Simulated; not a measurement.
# As2Mn2Ti2, a composed functional: a self-consistent calculation at fixed positions

Program: an electronic-structure code (development build), plane waves with its own PAW datasets. The cell is a known structure type with other elements put in, then strained and with its atoms displaced. It was generated, and needn't be a real material.

## Input

Lengths are in Å, energies in eV and positions fractional. Keys for the starting density, mixing and convergence are left out.

```yaml
crystal:
  lattice:
    - [3.828039, -0.109822, -0.001777]
    - [-0.109822, 3.850735, 0.097617]
    - [-0.003257, 0.178905, 6.781887]
  atoms:
    - { symbol: As, position: [0.028854, 0.541747, 0.195727] }
    - { symbol: As, position: [0.528638, 0.99116, 0.797279] }
    - { symbol: Mn, position: [0.008135, 0.014999, 0.983439] }
    - { symbol: Mn, position: [0.44384, 0.495187, 0.004876] }
    - { symbol: Ti, position: [0.952295, 0.469289, 0.657104] }
    - { symbol: Ti, position: [0.499291, 0.9678, 0.370419] }
kpoints:
  mp_grid: { grid: [5, 5, 3], shift: [0.5, 0.0, 0.5] }
magnetization:
  spin_polarized: false
scf:
  occupations: { method: methfessel_paxton, width: 0.1896 }
  lower_state_search: "off"
hamiltonian:
  pseudopotentials: { kind: paw }
  xc:
    exchange: { pbe: { weight: 1.0, kappa: 0.658, mu: 0.1169 } }
    correlation: pbe
basis:
  ecutwfc: 420
```

## Result

- Free energy: -22263.4096 eV per cell, -3710.5683 eV per atom (its zero depends on the PAW datasets)
- Energy extrapolated to zero smearing: -22263.4080 eV per cell
- Valence electrons: 84
- k-points at the start of the run: 38
- Spin: not polarised

Electrons near each atom are the smooth valence density's integral over a sphere (radii in Å: As 1.40, Mn 1.40, Ti 1.40). The spheres may overlap, only waves up to 11 Å⁻¹ are summed, and the values aren't ionic charges.

| Atom | Electrons |
|---|---|
| As 1 | 14.63 |
| As 2 | 14.61 |
| Mn 3 | 15.13 |
| Mn 4 | 15.19 |
| Ti 5 | 10.65 |
| Ti 6 | 10.53 |

Long-wave Fourier components of the smooth valence density, as its integral over the cell times exp(-iG·r), in electrons:

| h k l | d, Å | Re | Im |
|---|---|---|---|
| 0 0 1 | 6.775 | 23.0 | 2.36 |
| 0 1 0 | 3.842 | 0.30 | 2.23 |
| 1 0 0 | 3.823 | 0.34 | -2.23 |
| 0 1 1 | 3.419 | 3.18 | 9.06 |
| 0 0 2 | 3.388 | 1.25 | 1.50 |
| 1 0 1 | 3.332 | -3.38 | -12.4 |
| 1 0 -1 | 3.328 | 8.03 | 0.77 |
| 0 1 -1 | 3.270 | -5.99 | -9.91 |
| 1 -1 0 | 2.791 | -12.9 | 5.72 |
| 1 1 0 | 2.636 | -11.0 | 2.92 |
| 1 -1 -1 | 2.615 | 21.8 | 3.33 |
| 0 1 2 | 2.609 | 0.12 | 22.2 |
| 1 -1 1 | 2.548 | 19.0 | 3.32 |
| 1 0 2 | 2.537 | -1.45 | -24.1 |

This state isn't known to be the ground state.
